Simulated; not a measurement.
# CuZn7S8, LDA +U: a self-consistent calculation at fixed positions

Program: an electronic-structure code (development build), plane waves with its own PAW datasets. The cell is a crystal's, with a point defect. It was generated, and needn't be a real material.

## Input

Lengths are in Å, energies in eV and positions fractional. Keys for the starting density, mixing and convergence are left out.

```yaml
crystal:
  lattice:
    - [0.0, 5.4767241, 5.4767241]
    - [5.4767241, 0.0, 5.4767241]
    - [5.4767241, 5.4767241, 0.0]
  atoms:
    - { symbol: Cu, position: [0.0, 0.0, 0.0], spin: 2.0 }
    - { symbol: Zn, position: [0.0, 0.0, 0.5] }
    - { symbol: Zn, position: [0.0, 0.5, 0.0] }
    - { symbol: Zn, position: [0.0, 0.5, 0.5] }
    - { symbol: Zn, position: [0.5, 0.0, 0.0] }
    - { symbol: Zn, position: [0.5, 0.0, 0.5] }
    - { symbol: Zn, position: [0.5, 0.5, 0.0] }
    - { symbol: Zn, position: [0.5, 0.5, 0.5] }
    - { symbol: S, position: [0.125, 0.125, 0.125] }
    - { symbol: S, position: [0.125, 0.125, 0.625] }
    - { symbol: S, position: [0.125, 0.625, 0.125] }
    - { symbol: S, position: [0.125, 0.625, 0.625] }
    - { symbol: S, position: [0.625, 0.125, 0.125] }
    - { symbol: S, position: [0.625, 0.125, 0.625] }
    - { symbol: S, position: [0.625, 0.625, 0.125] }
    - { symbol: S, position: [0.625, 0.625, 0.625] }
kpoints:
  mp_grid: { grid: [3, 3, 3], shift: [0.0, 0.0, 0.0] }
magnetization:
  spin_polarized: true
scf:
  occupations: { method: fermi_dirac }
hamiltonian:
  pseudopotentials: { kind: paw }
  xc: lda
  hubbard:
    projectors: all-electron-ortho-atomic
    sites: [{ species: Cu, l: d, u_eff: 6.73 }]
basis:
  ecutwfc: 420
total_charge: 1
```

## Result

- Free energy: -36250.5589 eV per cell, -2265.6599 eV per atom (its zero depends on the PAW datasets)
- Energy extrapolated to zero smearing: -36250.4640 eV per cell
- Valence electrons: 150
- k-points at the start of the run: 4
- Spin: collinear, with every site's spin moment under 0.01 μB

Electrons near each atom are the smooth valence density's integral over a sphere (radii in Å: Cu 1.40, Zn 1.40, S 1.32). The spheres may overlap, only waves up to 11 Å⁻¹ are summed, and the values aren't ionic charges.

| Atom | Electrons |
|---|---|
| Cu 1 | 18.58 |
| Zn 2 | 11.37 |
| Zn 3 | 11.37 |
| Zn 4 | 11.37 |
| Zn 5 | 11.37 |
| Zn 6 | 11.37 |
| Zn 7 | 11.37 |
| Zn 8 | 11.38 |
| S 9 | 5.26 |
| S 10 | 5.26 |
| S 11 | 5.26 |
| S 12 | 5.31 |
| S 13 | 5.26 |
| S 14 | 5.31 |
| S 15 | 5.31 |
| S 16 | 5.31 |

Eigenvalues of the Hubbard occupation matrices (spin up; spin down):

- Cu 1 3d: 0.97 0.97 0.97 0.99 0.99; 0.97 0.97 0.97 0.99 0.99

Long-wave Fourier components of the smooth valence density, as its integral over the cell times exp(-iG·r), in electrons:

| h k l | d, Å | Re | Im |
|---|---|---|---|
| 0 0 1 | 6.324 | 6.89 | 0.01 |
| 0 1 0 | 6.324 | 6.89 | 0.01 |
| 1 0 0 | 6.324 | 6.89 | 0.01 |
| 1 1 1 | 6.324 | 6.89 | -0.01 |
| 0 1 1 | 5.477 | 6.85 | 0.00 |
| 1 0 1 | 5.477 | 6.85 | 0.00 |
| 1 1 0 | 5.477 | 6.85 | 0.00 |
| 1 2 1 | 3.873 | 6.60 | 0.00 |
| 2 1 1 | 3.873 | 6.60 | 0.00 |
| 0 1 -1 | 3.873 | 6.60 | 0.00 |
| 1 0 -1 | 3.873 | 6.60 | 0.00 |
| 1 1 2 | 3.873 | 6.60 | 0.00 |
| 1 -1 0 | 3.873 | 6.60 | 0.00 |
| 0 1 2 | 3.303 | 6.38 | 0.05 |

This state isn't known to be the ground state.
